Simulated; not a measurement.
# Zr2N2Br2, r2SCAN: a self-consistent calculation at fixed positions

Program: an electronic-structure code (development build), plane waves with its own PAW datasets. The cell is a slab in vacuum. It was generated, and needn't be a real material.

## Input

Lengths are in Å, energies in eV and positions fractional. Keys for the starting density, mixing and convergence are left out.

```yaml
crystal:
  lattice:
    - [3.647401, 0.0, 0.0]
    - [-0.120558, -9.427418, 0.0]
    - [0.0, 0.0, 14.42473]
  atoms:
    - { symbol: Zr, position: [0.474975, 0.960164, 0.081571] }
    - { symbol: Zr, position: [0.090911, 0.216684, 0.145261] }
    - { symbol: "N", position: [0.975176, 0.10297, 0.042051] }
    - { symbol: "N", position: [0.555465, 0.109555, 0.191658] }
    - { symbol: Br, position: [0.018565, 0.75531, 0.154349] }
    - { symbol: Br, position: [0.497622, 0.439209, 0.094103] }
kpoints:
  mp_grid: { grid: [5, 2, 1], shift: [0.0, 0.5, 0.0] }
magnetization:
  spin_polarized: false
scf:
  occupations: { method: fermi_dirac }
  lower_state_search: "off"
hamiltonian:
  pseudopotentials: { kind: paw }
  xc: r2scan
basis:
  ecutwfc: 500
```

## Result

- Free energy: -14752.2365 eV per cell, -2458.7061 eV per atom (its zero depends on the PAW datasets)
- Energy extrapolated to zero smearing: -14752.2365 eV per cell
- Valence electrons: 48
- k-points at the start of the run: 5
- Spin: not polarised

Electrons near each atom are the smooth valence density's integral over a sphere (radii in Å: Zr 1.40, N 1.02, Br 1.40). The spheres may overlap, only waves up to 11 Å⁻¹ are summed, and the values aren't ionic charges.

| Atom | Electrons |
|---|---|
| Zr 1 | 9.90 |
| Zr 2 | 10.44 |
| N 3 | 4.91 |
| N 4 | 4.83 |
| Br 5 | 6.09 |
| Br 6 | 6.13 |

Long-wave Fourier components of the smooth valence density, as its integral over the cell times exp(-iG·r), in electrons:

| h k l | d, Å | Re | Im |
|---|---|---|---|
| 0 0 1 | 14.425 | 33.0 | -30.0 |
| 0 1 0 | 9.427 | 14.7 | -10.1 |
| 0 1 1 | 7.891 | 3.88 | -14.8 |
| 0 1 -1 | 7.891 | 16.9 | 1.71 |
| 0 0 2 | 7.212 | 3.38 | -35.5 |
| 0 1 2 | 5.728 | -4.48 | -9.03 |
| 0 1 -2 | 5.728 | 9.58 | 9.63 |
| 0 0 3 | 4.808 | -14.5 | -19.3 |
| 0 2 0 | 4.714 | 0.56 | -4.56 |
| 0 2 1 | 4.481 | -0.47 | 1.64 |
| 0 2 -1 | 4.481 | 7.10 | -4.64 |
| 0 1 3 | 4.283 | -3.57 | -1.46 |
| 0 1 -3 | 4.283 | 1.14 | 8.96 |
| 0 2 2 | 3.946 | 6.43 | 4.10 |

This state isn't known to be the ground state.
